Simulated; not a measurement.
# Hg2S6Ta2, r2SCAN: a self-consistent calculation at fixed positions

Program: an electronic-structure code (development build), plane waves with its own PAW datasets. The cell is a slab in vacuum. It was generated, and needn't be a real material.

## Input

Lengths are in Å, energies in eV and positions fractional. Keys for the starting density, mixing and convergence are left out.

```yaml
crystal:
  lattice:
    - [3.436032, 0.0, 0.0]
    - [1.33448, 7.285005, 0.0]
    - [0.0, 0.0, 23.78958667]
  atoms:
    - { symbol: Hg, position: [0.004288, 0.000197, 0.54736372] }
    - { symbol: Hg, position: [0.012193, 0.99055, 0.3801029] }
    - { symbol: S, position: [0.912651, 0.213747, 0.64270081] }
    - { symbol: S, position: [0.127835, 0.779177, 0.47239546] }
    - { symbol: S, position: [0.681603, 0.638963, 0.57736147] }
    - { symbol: S, position: [0.3244, 0.343393, 0.408873] }
    - { symbol: Ta, position: [0.284983, 0.459703, 0.63399208] }
    - { symbol: Ta, position: [0.746578, 0.528449, 0.46877535] }
    - { symbol: S, position: [0.681366, 0.661293, 0.35729919] }
    - { symbol: S, position: [0.336826, 0.32502, 0.52736673] }
kpoints:
  mp_grid: { grid: [5, 3, 1], shift: [0.0, 0.5, 0.0] }
magnetization:
  spin_polarized: false
scf:
  occupations: { method: cold, width: 0.0209 }
  lower_state_search: "off"
hamiltonian:
  pseudopotentials: { kind: paw }
  xc: r2scan
efield:
  axis: 3
  dipole_correction: true
basis:
  ecutwfc: 500
```

## Result

- Free energy: -52980.9514 eV per cell, -5298.0951 eV per atom (its zero depends on the PAW datasets)
- Energy extrapolated to zero smearing: -52980.9511 eV per cell
- Valence electrons: 102
- k-points at the start of the run: 8
- Spin: not polarised

Electrons near each atom are the smooth valence density's integral over a sphere (radii in Å: Hg 1.40, S 1.32, Ta 1.40). The spheres may overlap, only waves up to 11 Å⁻¹ are summed, and the values aren't ionic charges.

| Atom | Electrons |
|---|---|
| Hg 1 | 18.54 |
| Hg 2 | 18.41 |
| S 3 | 5.34 |
| S 4 | 5.50 |
| S 5 | 5.40 |
| S 6 | 5.20 |
| Ta 7 | 10.99 |
| Ta 8 | 10.97 |
| S 9 | 4.95 |
| S 10 | 5.31 |

Long-wave Fourier components of the smooth valence density, as its integral over the cell times exp(-iG·r), in electrons:

| h k l | d, Å | Re | Im |
|---|---|---|---|
| 0 0 1 | 23.790 | -83.8 | -1.17 |
| 0 0 2 | 11.895 | 40.9 | 1.43 |
| 0 0 3 | 7.930 | 0.55 | 0.47 |
| 0 1 0 | 7.285 | 5.18 | -0.34 |
| 0 1 1 | 6.966 | 3.28 | -11.1 |
| 0 1 -1 | 6.966 | -13.0 | 9.57 |
| 0 1 2 | 6.212 | -6.32 | 14.6 |
| 0 1 -2 | 6.212 | 12.9 | -8.32 |
| 0 0 4 | 5.947 | -20.0 | -5.12 |
| 0 1 3 | 5.365 | 4.11 | -5.32 |
| 0 1 -3 | 5.365 | -3.66 | -4.30 |
| 0 0 5 | 4.758 | 15.1 | 11.2 |
| 0 1 4 | 4.607 | -1.59 | -12.9 |
| 0 1 -4 | 4.607 | -8.03 | 21.7 |

This state isn't known to be the ground state.
